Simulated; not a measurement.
# Dy2O2Cl2, PBEsol with spin-orbit coupling: a self-consistent calculation at fixed positions

Program: an electronic-structure code (development build), plane waves with its own PAW datasets. The cell is a known structure type with other elements put in, at an estimated volume. It was generated, and needn't be a real material.

## Input

Lengths are in Å, energies in eV and positions fractional. Keys for the starting density, mixing and convergence are left out.

```yaml
crystal:
  lattice:
    - [4.079983, 0.0, 0.0]
    - [0.0, 4.079983, 0.0]
    - [0.0, 0.0, 6.90709]
  atoms:
    - { symbol: Dy, position: [0.0, 0.5, 0.18], spin: 5, spin_axis: [0.0, 0.0, 1.0] }
    - { symbol: Dy, position: [0.5, 0.0, 0.82], spin: 5, spin_axis: [0.0, 0.0, 1.0] }
    - { symbol: O, position: [0.0, 0.0, 0.0] }
    - { symbol: O, position: [0.5, 0.5, 0.0] }
    - { symbol: Cl, position: [0.0, 0.5, 0.64] }
    - { symbol: Cl, position: [0.5, 0.0, 0.36] }
kpoints:
  mp_grid: { grid: [5, 5, 3], shift: [0.0, 0.0, 0.5] }
magnetization:
  noncollinear: true
  spin_orbit: true
scf:
  occupations: { method: methfessel_paxton, width: 0.185 }
hamiltonian:
  pseudopotentials: { kind: paw_fr }
  xc: pbesol
basis:
  ecutwfc: 420
```

## Result

- Free energy: -24271.5803 eV per cell, -4045.2634 eV per atom (its zero depends on the PAW datasets)
- Energy extrapolated to zero smearing: -24271.5941 eV per cell
- Valence electrons: 66
- k-points at the start of the run: 12
- Spin: spinor wavefunctions
- Total spin moment of the cell: about (0.0, 0.0, 9.8) μB

Electrons near each atom are the smooth valence density's integral over a sphere (radii in Å: Dy 1.40, O 0.95, Cl 1.28). The spheres may overlap, only waves up to 11 Å⁻¹ are summed, and the values aren't ionic charges. The spin moments are the program's own, under a smooth weight round each atom that overlaps its neighbours', so an atom can show some of a neighbour's spin and they needn't add up to the total.

| Atom | Electrons | Spin moment (x, y, z), μB |
|---|---|---|
| Dy 1 | 17.61 | 0.00, 0.00, 4.60 |
| Dy 2 | 17.61 | 0.00, 0.00, 4.60 |
| O 3 | 5.61 | 0.00, 0.00, 0.17 |
| O 4 | 5.61 | 0.00, 0.00, 0.17 |
| Cl 5 | 6.19 | 0.00, 0.00, 0.01 |
| Cl 6 | 6.19 | 0.00, 0.00, 0.01 |

Long-wave Fourier components of the smooth valence density, as its integral over the cell times exp(-iG·r), in electrons:

| h k l | d, Å | Re | Im |
|---|---|---|---|
| 0 0 1 | 6.907 | 18.9 | 0.00 |
| 0 1 1 | 3.513 | 0.00 | 18.4 |
| 0 1 -1 | 3.513 | 0.00 | -18.4 |
| 1 0 1 | 3.513 | 0.00 | -18.4 |
| 1 0 -1 | 3.513 | 0.00 | 18.4 |
| 0 0 2 | 3.454 | -9.07 | 0.00 |
| 1 1 0 | 2.885 | -22.1 | 0.00 |
| 1 -1 0 | 2.885 | -22.1 | 0.00 |
| 1 1 1 | 2.662 | 2.26 | 0.00 |
| 1 1 -1 | 2.662 | 2.26 | 0.00 |
| 1 -1 1 | 2.662 | 2.26 | 0.00 |
| 1 -1 -1 | 2.662 | 2.26 | 0.00 |
| 0 1 2 | 2.636 | 0.00 | 23.1 |
| 0 1 -2 | 2.636 | 0.00 | -23.1 |

This state isn't known to be the ground state. An open f shell has many self-consistent states, and a run often ends in a higher one.
